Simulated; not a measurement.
# N2H8I2O4, r2SCAN: a self-consistent calculation at fixed positions

Program: an electronic-structure code (development build), plane waves with its own PAW datasets. The cell is a slab in vacuum. It was generated, and needn't be a real material.

## Input

Lengths are in Å, energies in eV and positions fractional. Keys for the starting density, mixing and convergence are left out.

```yaml
crystal:
  lattice:
    - [6.502785, 0.0, 0.0]
    - [0.073653, -3.974075, 0.0]
    - [0.0, 0.0, 22.29408293]
  atoms:
    - { symbol: "N", position: [0.026261, 0.492888, 0.56976909] }
    - { symbol: "N", position: [0.512472, 0.49171, 0.4275728] }
    - { symbol: H, position: [0.104623, 0.293358, 0.60347117] }
    - { symbol: H, position: [0.148587, 0.67633, 0.5628678] }
    - { symbol: H, position: [0.99643, 0.292764, 0.54210817] }
    - { symbol: H, position: [0.920332, 0.68069, 0.58399835] }
    - { symbol: H, position: [0.551614, 0.675682, 0.39166295] }
    - { symbol: H, position: [0.634052, 0.313705, 0.43685254] }
    - { symbol: H, position: [0.490395, 0.65341, 0.46077469] }
    - { symbol: H, position: [0.398606, 0.310876, 0.41278843] }
    - { symbol: I, position: [0.014374, 0.875952, 0.42894326] }
    - { symbol: I, position: [0.521117, 0.096395, 0.57453104] }
    - { symbol: O, position: [0.389497, 0.88765, 0.53478527] }
    - { symbol: O, position: [0.874323, 0.127566, 0.46790664] }
    - { symbol: O, position: [0.680219, 0.872246, 0.61873292] }
    - { symbol: O, position: [0.158757, 0.092299, 0.38126709] }
kpoints:
  mp_grid: { grid: [3, 5, 1], shift: [0.0, 0.0, 0.0] }
magnetization:
  spin_polarized: false
scf:
  occupations: { method: fermi_dirac, width: 0.0261 }
  lower_state_search: "off"
hamiltonian:
  pseudopotentials: { kind: paw }
  xc: r2scan
efield:
  axis: 3
  dipole_correction: true
basis:
  ecutwfc: 500
```

## Result

- Free energy: -18212.2263 eV per cell, -1138.2641 eV per atom (its zero depends on the PAW datasets)
- Energy extrapolated to zero smearing: -18212.2263 eV per cell
- Valence electrons: 76
- k-points at the start of the run: 8
- Spin: not polarised

Electrons near each atom are the smooth valence density's integral over a sphere (radii in Å: N 1.02, H 0.66, I 1.40, O 0.95). The spheres may overlap, only waves up to 11 Å⁻¹ are summed, and the values aren't ionic charges.

| Atom | Electrons |
|---|---|
| N 1 | 5.45 |
| N 2 | 5.54 |
| H 3 | 0.67 |
| H 4 | 0.80 |
| H 5 | 0.91 |
| H 6 | 0.86 |
| H 7 | 0.77 |
| H 8 | 0.85 |
| H 9 | 0.99 |
| H 10 | 0.80 |
| I 11 | 16.99 |
| I 12 | 17.50 |
| O 13 | 6.31 |
| O 14 | 6.07 |
| O 15 | 5.91 |
| O 16 | 5.92 |

Long-wave Fourier components of the smooth valence density, as its integral over the cell times exp(-iG·r), in electrons:

| h k l | d, Å | Re | Im |
|---|---|---|---|
| 0 0 1 | 22.294 | -66.4 | 0.35 |
| 0 0 2 | 11.147 | 41.7 | -0.52 |
| 0 0 3 | 7.431 | -11.4 | 0.43 |
| 1 0 0 | 6.502 | 0.27 | 0.60 |
| 1 0 1 | 6.242 | -6.09 | -12.7 |
| 1 0 -1 | 6.242 | 5.49 | 11.7 |
| 1 0 2 | 5.616 | 8.09 | 20.8 |
| 1 0 -2 | 5.616 | -7.30 | -20.1 |
| 0 0 4 | 5.574 | -14.1 | -0.11 |
| 1 0 3 | 4.893 | -4.79 | -22.7 |
| 1 0 -3 | 4.893 | 3.67 | 22.4 |
| 0 0 5 | 4.459 | 28.2 | -0.34 |
| 1 0 4 | 4.231 | -2.15 | 19.2 |
| 1 0 -4 | 4.231 | 3.64 | -19.0 |

This state isn't known to be the ground state.
